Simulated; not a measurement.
# CdI2H2Al2Sr, r2SCAN: a self-consistent calculation at fixed positions

Program: an electronic-structure code (development build), plane waves with its own PAW datasets. The cell is a stack of two films. It was generated, and needn't be a real material.

## Input

Lengths are in Å, energies in eV and positions fractional. Keys for the starting density, mixing and convergence are left out.

```yaml
crystal:
  lattice:
    - [4.333629, -0.058436, 0.085028]
    - [2.116204, 3.79817, -0.092423]
    - [0.236428, -0.433249, 12.296326]
  atoms:
    - { symbol: Cd, position: [0.227868, 0.097003, 0.27573] }
    - { symbol: I, position: [0.579585, 0.437117, 0.386822] }
    - { symbol: I, position: [0.885831, 0.797923, 0.144452] }
    - { symbol: H, position: [0.963623, 0.261392, 0.893794] }
    - { symbol: H, position: [0.306104, 0.656734, 0.805239] }
    - { symbol: Al, position: [0.017903, 0.239037, 0.632775] }
    - { symbol: Al, position: [0.334126, 0.57408, 0.661589] }
    - { symbol: Sr, position: [0.661704, 0.963329, 0.846918] }
kpoints:
  mp_grid: { grid: [5, 5, 2], shift: [0.5, 0.5, 0.0] }
magnetization:
  spin_polarized: false
scf:
  occupations: { method: fermi_dirac }
  lower_state_search: "off"
hamiltonian:
  pseudopotentials: { kind: paw }
  xc: r2scan
basis:
  ecutwfc: 500
```

## Result

- Free energy: -27993.6579 eV per cell, -3499.2072 eV per atom (its zero depends on the PAW datasets)
- Energy extrapolated to zero smearing: -27993.6277 eV per cell
- Valence electrons: 72
- k-points at the start of the run: 26
- Spin: not polarised

Electrons near each atom are the smooth valence density's integral over a sphere (radii in Å: Cd 1.40, I 1.40, H 0.66, Al 1.40, Sr 1.40). The spheres may overlap, only waves up to 11 Å⁻¹ are summed, and the values aren't ionic charges.

| Atom | Electrons |
|---|---|
| Cd 1 | 18.68 |
| I 2 | 15.16 |
| I 3 | 15.14 |
| H 4 | 0.63 |
| H 5 | 0.68 |
| Al 6 | 2.01 |
| Al 7 | 2.24 |
| Sr 8 | 7.99 |

Long-wave Fourier components of the smooth valence density, as its integral over the cell times exp(-iG·r), in electrons:

| h k l | d, Å | Re | Im |
|---|---|---|---|
| 0 0 1 | 12.267 | -2.23 | -29.1 |
| 0 0 2 | 6.133 | -22.7 | 10.9 |
| 0 0 3 | 4.089 | -2.18 | 1.16 |
| 0 1 0 | 3.819 | 9.26 | -1.28 |
| 1 0 0 | 3.808 | -1.31 | 1.97 |
| 1 1 0 | 3.728 | -2.13 | -0.93 |
| 0 1 -1 | 3.721 | 15.3 | 16.9 |
| 1 0 1 | 3.708 | 4.25 | 1.86 |
| 0 1 1 | 3.577 | 8.03 | 7.54 |
| 1 0 -1 | 3.569 | 18.8 | 10.0 |
| 1 1 -1 | 3.568 | -4.56 | 10.3 |
| 1 1 1 | 3.565 | -20.8 | 12.4 |
| 0 1 -2 | 3.349 | -30.6 | 8.03 |
| 1 0 2 | 3.338 | -2.04 | -7.34 |

This state isn't known to be the ground state.
